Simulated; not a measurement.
# Na2Fe2F6, a composed functional: a self-consistent calculation at fixed positions

Program: an electronic-structure code (development build), plane waves with its own PAW datasets. The cell matches entry 4341415 of the Crystallography Open Database, at 1.045 times its volume per atom.

## Input

Lengths are in Å, energies in eV and positions fractional. Keys for the starting density, mixing and convergence are left out.

```yaml
crystal:
  lattice:
    - [3.184226, 0.0, 0.0]
    - [1.592113, -5.179971, 0.0]
    - [0.0, 0.0, -7.569252]
  atoms:
    - { symbol: Na, position: [0.7457, 0.5086, 0.75] }
    - { symbol: Na, position: [0.2543, 0.4914, 0.25] }
    - { symbol: Fe, position: [0.0, 0.0, 0.0] }
    - { symbol: Fe, position: [0.0, 0.0, 0.5] }
    - { symbol: F, position: [0.0842, 0.8316, 0.75] }
    - { symbol: F, position: [0.9158, 0.1684, 0.25] }
    - { symbol: F, position: [0.6278, 0.7444, 0.0563] }
    - { symbol: F, position: [0.3722, 0.2556, 0.5563] }
    - { symbol: F, position: [0.3722, 0.2556, 0.9437] }
    - { symbol: F, position: [0.6278, 0.7444, 0.4437] }
kpoints:
  mp_grid: { grid: [4, 2, 2], shift: [0, 0, 0] }
magnetization:
  spin_polarized: false
scf:
  occupations: { method: fermi_dirac }
hamiltonian:
  pseudopotentials: { kind: paw }
  xc: { exchange: pbe, correlation: pbe, exx: { coeff: 0.143 } }
basis:
  ecutwfc: 420
```

## Result

The hybrid ran on the mesh above. Its free energy and density were then corrected to a 6×4×3 mesh, by adding the change that a PBE run showed between the two meshes.

- Free energy: -16786.0581 eV per cell, -1678.6058 eV per atom (its zero depends on the PAW datasets)
- Valence electrons: 92
- k-points at the start of the run: 12
- Spin: not polarised

Electrons near each atom are the smooth valence density's integral over a sphere (radii in Å: Na 1.40, Fe 1.40, F 0.96). The spheres may overlap, only waves up to 11 Å⁻¹ are summed, and the values aren't ionic charges.

| Atom | Electrons |
|---|---|
| Na 1 | 8.27 |
| Na 2 | 8.27 |
| Fe 3 | 15.35 |
| Fe 4 | 15.35 |
| F 5 | 6.73 |
| F 6 | 6.73 |
| F 7 | 6.70 |
| F 8 | 6.70 |
| F 9 | 6.70 |
| F 10 | 6.70 |

Long-wave Fourier components of the smooth valence density, as its integral over the cell times exp(-iG·r), in electrons:

| h k l | d, Å | Re | Im |
|---|---|---|---|
| 0 1 0 | 5.180 | 17.6 | 0.00 |
| 0 1 1 | 4.275 | -3.09 | 0.00 |
| 0 1 -1 | 4.275 | 3.09 | 0.00 |
| 0 0 2 | 3.785 | 17.0 | 0.00 |
| 0 1 2 | 3.056 | 30.2 | 0.00 |
| 0 1 -2 | 3.056 | 30.2 | 0.00 |
| 1 0 0 | 3.044 | 16.6 | 0.00 |
| 1 1 0 | 3.044 | 16.6 | 0.00 |
| 1 0 1 | 2.824 | -2.31 | 0.00 |
| 1 0 -1 | 2.824 | 2.31 | 0.00 |
| 1 1 1 | 2.824 | 2.31 | 0.00 |
| 1 1 -1 | 2.824 | -2.31 | 0.00 |
| 0 2 0 | 2.590 | 7.91 | 0.00 |
| 0 2 1 | 2.450 | -7.34 | 0.00 |

This state isn't known to be the ground state.
